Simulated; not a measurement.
# O8Ag6As2, PBE: a self-consistent calculation at fixed positions

Program: an electronic-structure code (development build), plane waves with its own PAW datasets. The cell is a slab in vacuum. It was generated, and needn't be a real material.

## Input

Lengths are in Å, energies in eV and positions fractional. Keys for the starting density, mixing and convergence are left out.

```yaml
crystal:
  lattice:
    - [8.573918, 0.0, 0.0]
    - [-0.05679, 5.971155, 0.0]
    - [0.0, 0.0, 17.60873628]
  atoms:
    - { symbol: O, position: [0.650164, 0.328295, 0.52488325] }
    - { symbol: O, position: [0.294409, 0.13591, 0.45488899] }
    - { symbol: O, position: [0.943774, 0.338104, 0.52907038] }
    - { symbol: O, position: [0.300999, 0.125768, 0.60086515] }
    - { symbol: O, position: [0.805399, 0.644255, 0.45727762] }
    - { symbol: O, position: [0.133218, 0.826148, 0.52472736] }
    - { symbol: O, position: [0.782739, 0.626289, 0.59841162] }
    - { symbol: O, position: [0.444179, 0.836794, 0.51970855] }
    - { symbol: Ag, position: [0.667214, 0.966711, 0.58595862] }
    - { symbol: Ag, position: [0.161031, 0.488325, 0.46730987] }
    - { symbol: Ag, position: [0.930189, 0.988907, 0.46678263] }
    - { symbol: Ag, position: [0.428647, 0.467816, 0.58850114] }
    - { symbol: Ag, position: [0.551991, 0.238778, 0.39913485] }
    - { symbol: Ag, position: [0.54136, 0.749591, 0.40473642] }
    - { symbol: As, position: [0.289616, 0.988326, 0.5238823] }
    - { symbol: As, position: [0.803842, 0.47508, 0.52716483] }
kpoints:
  mp_grid: { grid: [2, 3, 1], shift: [0.0, 0.0, 0.0] }
magnetization:
  spin_polarized: false
scf:
  occupations: { method: fermi_dirac }
hamiltonian:
  pseudopotentials: { kind: paw }
  xc: pbe
basis:
  ecutwfc: 420
```

## Result

- Free energy: -59776.1001 eV per cell, -3736.0063 eV per atom (its zero depends on the PAW datasets)
- Energy extrapolated to zero smearing: -59776.0181 eV per cell
- Valence electrons: 192
- k-points at the start of the run: 4
- Spin: not polarised

Electrons near each atom are the smooth valence density's integral over a sphere (radii in Å: O 0.95, Ag 1.40, As 1.40). The spheres may overlap, only waves up to 11 Å⁻¹ are summed, and the values aren't ionic charges.

| Atom | Electrons |
|---|---|
| O 1 | 5.88 |
| O 2 | 6.00 |
| O 3 | 6.11 |
| O 4 | 5.83 |
| O 5 | 5.85 |
| O 6 | 5.79 |
| O 7 | 5.89 |
| O 8 | 5.84 |
| Ag 9 | 17.81 |
| Ag 10 | 17.84 |
| Ag 11 | 17.86 |
| Ag 12 | 17.79 |
| Ag 13 | 17.78 |
| Ag 14 | 17.82 |
| As 15 | 18.64 |
| As 16 | 19.46 |

Long-wave Fourier components of the smooth valence density, as the integral over the cell of the density times exp(-iG·r), in electrons:

| h k l | d, Å | Re | Im |
|---|---|---|---|
| 0 0 1 | 17.609 | -173 | 2.51 |
| 0 0 2 | 8.804 | 124 | -4.74 |
| 1 0 0 | 8.573 | -31.9 | 10.6 |
| 1 0 1 | 7.708 | 22.3 | -6.05 |
| 1 0 -1 | 7.708 | 22.2 | -9.33 |
| 1 0 2 | 6.142 | 3.07 | 0.14 |
| 1 0 -2 | 6.142 | 1.14 | 0.58 |
| 0 1 0 | 5.971 | 1.38 | -0.69 |
| 0 0 3 | 5.870 | -63.1 | 6.14 |
| 0 1 1 | 5.655 | -1.23 | -1.21 |
| 0 1 -1 | 5.655 | -1.31 | 1.68 |
| 0 1 2 | 4.942 | 0.48 | 3.12 |
| 0 1 -2 | 4.942 | 1.52 | -1.57 |
| 1 -1 0 | 4.922 | 4.96 | -4.94 |

This state isn't known to be the ground state.
